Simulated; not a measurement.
# In10Ti4, PBE: a self-consistent calculation at fixed positions

Program: an electronic-structure code (development build), plane waves with its own PAW datasets. The cell is a slab in vacuum. It was generated, and needn't be a real material.

## Input

Lengths are in Å, energies in eV and positions fractional. Keys for the starting density, mixing and convergence are left out.

```yaml
crystal:
  lattice:
    - [9.950822, 0.0, 0.0]
    - [-0.121488, -9.764088, 0.0]
    - [0.0, 0.0, 10.305681]
  atoms:
    - { symbol: In, position: [0.509739, 0.012999, 0.062638] }
    - { symbol: In, position: [0.000765, 0.476435, 0.050255] }
    - { symbol: Ti, position: [0.693702, 0.18888, 0.216525] }
    - { symbol: Ti, position: [0.178778, 0.334317, 0.194804] }
    - { symbol: Ti, position: [0.302828, 0.830998, 0.219476] }
    - { symbol: Ti, position: [0.827077, 0.677589, 0.201846] }
    - { symbol: In, position: [0.20661, 0.048951, 0.086358] }
    - { symbol: In, position: [0.077829, 0.797263, 0.064939] }
    - { symbol: In, position: [0.773254, 0.928154, 0.062681] }
    - { symbol: In, position: [0.941499, 0.199176, 0.068122] }
    - { symbol: In, position: [0.297932, 0.54426, 0.05339] }
    - { symbol: In, position: [0.438674, 0.304673, 0.078102] }
    - { symbol: In, position: [0.693584, 0.43127, 0.069515] }
    - { symbol: In, position: [0.551318, 0.724552, 0.076768] }
kpoints:
  mp_grid: { grid: [2, 2, 1], shift: [0.0, 0.5, 0.0] }
magnetization:
  spin_polarized: false
scf:
  occupations: { method: cold, width: 0.0149 }
  lower_state_search: "off"
hamiltonian:
  pseudopotentials: { kind: paw }
  xc: pbe
basis:
  ecutwfc: 420
```

## Result

- Free energy: -65963.2429 eV per cell, -4711.6602 eV per atom (its zero depends on the PAW datasets)
- Energy extrapolated to zero smearing: -65963.2413 eV per cell
- Valence electrons: 178
- k-points at the start of the run: 2
- Spin: not polarised

Electrons near each atom are the smooth valence density's integral over a sphere (radii in Å: In 1.40, Ti 1.40). The spheres may overlap, only waves up to 11 Å⁻¹ are summed, and the values aren't ionic charges.

| Atom | Electrons |
|---|---|
| In 1 | 11.51 |
| In 2 | 11.51 |
| Ti 3 | 10.56 |
| Ti 4 | 10.65 |
| Ti 5 | 10.58 |
| Ti 6 | 10.50 |
| In 7 | 11.52 |
| In 8 | 11.46 |
| In 9 | 11.47 |
| In 10 | 11.47 |
| In 11 | 11.47 |
| In 12 | 11.51 |
| In 13 | 11.46 |
| In 14 | 11.44 |

Long-wave Fourier components of the smooth valence density, as its integral over the cell times exp(-iG·r), in electrons:

| h k l | d, Å | Re | Im |
|---|---|---|---|
| 0 0 1 | 10.306 | 124 | -94.1 |
| 1 0 0 | 9.950 | -0.95 | -1.55 |
| 0 1 0 | 9.764 | 0.30 | -2.51 |
| 1 0 1 | 7.158 | -1.76 | -0.09 |
| 1 0 -1 | 7.158 | 0.47 | -2.01 |
| 0 1 1 | 7.088 | -3.13 | -4.21 |
| 0 1 -1 | 7.088 | 0.54 | 0.00 |
| 1 -1 0 | 7.013 | -9.25 | 1.91 |
| 1 1 0 | 6.926 | -5.38 | 0.74 |
| 1 -1 1 | 5.798 | -4.33 | 10.2 |
| 1 -1 -1 | 5.798 | 0.23 | -2.35 |
| 1 1 1 | 5.748 | -5.01 | 5.66 |
| 1 1 -1 | 5.748 | -1.49 | -2.25 |
| 0 0 2 | 5.153 | 35.3 | -98.7 |

This state isn't known to be the ground state.
